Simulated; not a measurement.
# Mo6Te8, PBE: a self-consistent calculation at fixed positions

Program: an electronic-structure code (development build), plane waves with its own PAW datasets. The cell matches entry 2007309 of the Crystallography Open Database, at 1.018 times its volume per atom.

## Input

Lengths are in Å, energies in eV and positions fractional. Keys for the starting density, mixing and convergence are left out.

```yaml
crystal:
  lattice:
    - [5.119369, 2.955665, 3.914167]
    - [-5.119369, 2.955665, 3.914167]
    - [0.0, -5.91134, 3.914167]
  atoms:
    - { symbol: Mo, position: [0.95521, 0.25991, 0.08152] }
    - { symbol: Mo, position: [0.08152, 0.95521, 0.25991] }
    - { symbol: Mo, position: [0.25991, 0.08152, 0.95521] }
    - { symbol: Mo, position: [0.04479, 0.74009, 0.91848] }
    - { symbol: Mo, position: [0.91848, 0.04479, 0.74009] }
    - { symbol: Mo, position: [0.74009, 0.91848, 0.04479] }
    - { symbol: Te, position: [0.29112, 0.29112, 0.29112] }
    - { symbol: Te, position: [0.70888, 0.70888, 0.70888] }
    - { symbol: Te, position: [0.87742, 0.61856, 0.24499] }
    - { symbol: Te, position: [0.24499, 0.87742, 0.61856] }
    - { symbol: Te, position: [0.61856, 0.24499, 0.87742] }
    - { symbol: Te, position: [0.12258, 0.38144, 0.75501] }
    - { symbol: Te, position: [0.75501, 0.12258, 0.38144] }
    - { symbol: Te, position: [0.38144, 0.75501, 0.12258] }
kpoints:
  mp_grid: { grid: [3, 3, 3], shift: [0.5, 0.5, 0.5] }
magnetization:
  spin_polarized: false
scf:
  occupations: { method: fermi_dirac }
  lower_state_search: "off"
hamiltonian:
  pseudopotentials: { kind: paw }
  xc: pbe
basis:
  ecutwfc: 420
```

## Result

- Free energy: -85579.3018 eV per cell, -6112.8073 eV per atom (its zero depends on the PAW datasets)
- Energy extrapolated to zero smearing: -85579.1467 eV per cell
- Valence electrons: 212
- k-points at the start of the run: 6
- Spin: not polarised

Electrons near each atom are the smooth valence density's integral over a sphere (radii in Å: Mo 1.40, Te 1.40). The spheres may overlap, only waves up to 11 Å⁻¹ are summed, and the values aren't ionic charges.

| Atom | Electrons |
|---|---|
| Mo 1 | 12.79 |
| Mo 2 | 12.79 |
| Mo 3 | 12.79 |
| Mo 4 | 12.79 |
| Mo 5 | 12.79 |
| Mo 6 | 12.79 |
| Te 7 | 14.15 |
| Te 8 | 14.15 |
| Te 9 | 14.20 |
| Te 10 | 14.20 |
| Te 11 | 14.20 |
| Te 12 | 14.20 |
| Te 13 | 14.20 |
| Te 14 | 14.20 |

Long-wave Fourier components of the smooth valence density, as its integral over the cell times exp(-iG·r), in electrons:

| h k l | d, Å | Re | Im |
|---|---|---|---|
| 0 1 0 | 7.076 | 37.1 | 0.00 |
| 0 0 1 | 7.076 | 37.1 | 0.00 |
| 1 0 0 | 7.076 | 37.1 | 0.00 |
| 1 -1 0 | 5.119 | 6.89 | 0.00 |
| 0 1 -1 | 5.119 | 6.89 | 0.00 |
| 1 0 -1 | 5.119 | 6.89 | 0.00 |
| 1 1 0 | 4.895 | 1.64 | 0.00 |
| 0 1 1 | 4.895 | 1.64 | 0.00 |
| 1 0 1 | 4.895 | 1.64 | 0.00 |
| 1 -1 1 | 4.148 | -4.46 | 0.00 |
| 1 -1 -1 | 4.148 | -4.46 | 0.00 |
| 1 1 -1 | 4.148 | -4.46 | 0.00 |
| 1 1 1 | 3.914 | -4.43 | 0.00 |
| 0 2 0 | 3.538 | -30.7 | 0.00 |

This state isn't known to be the ground state.
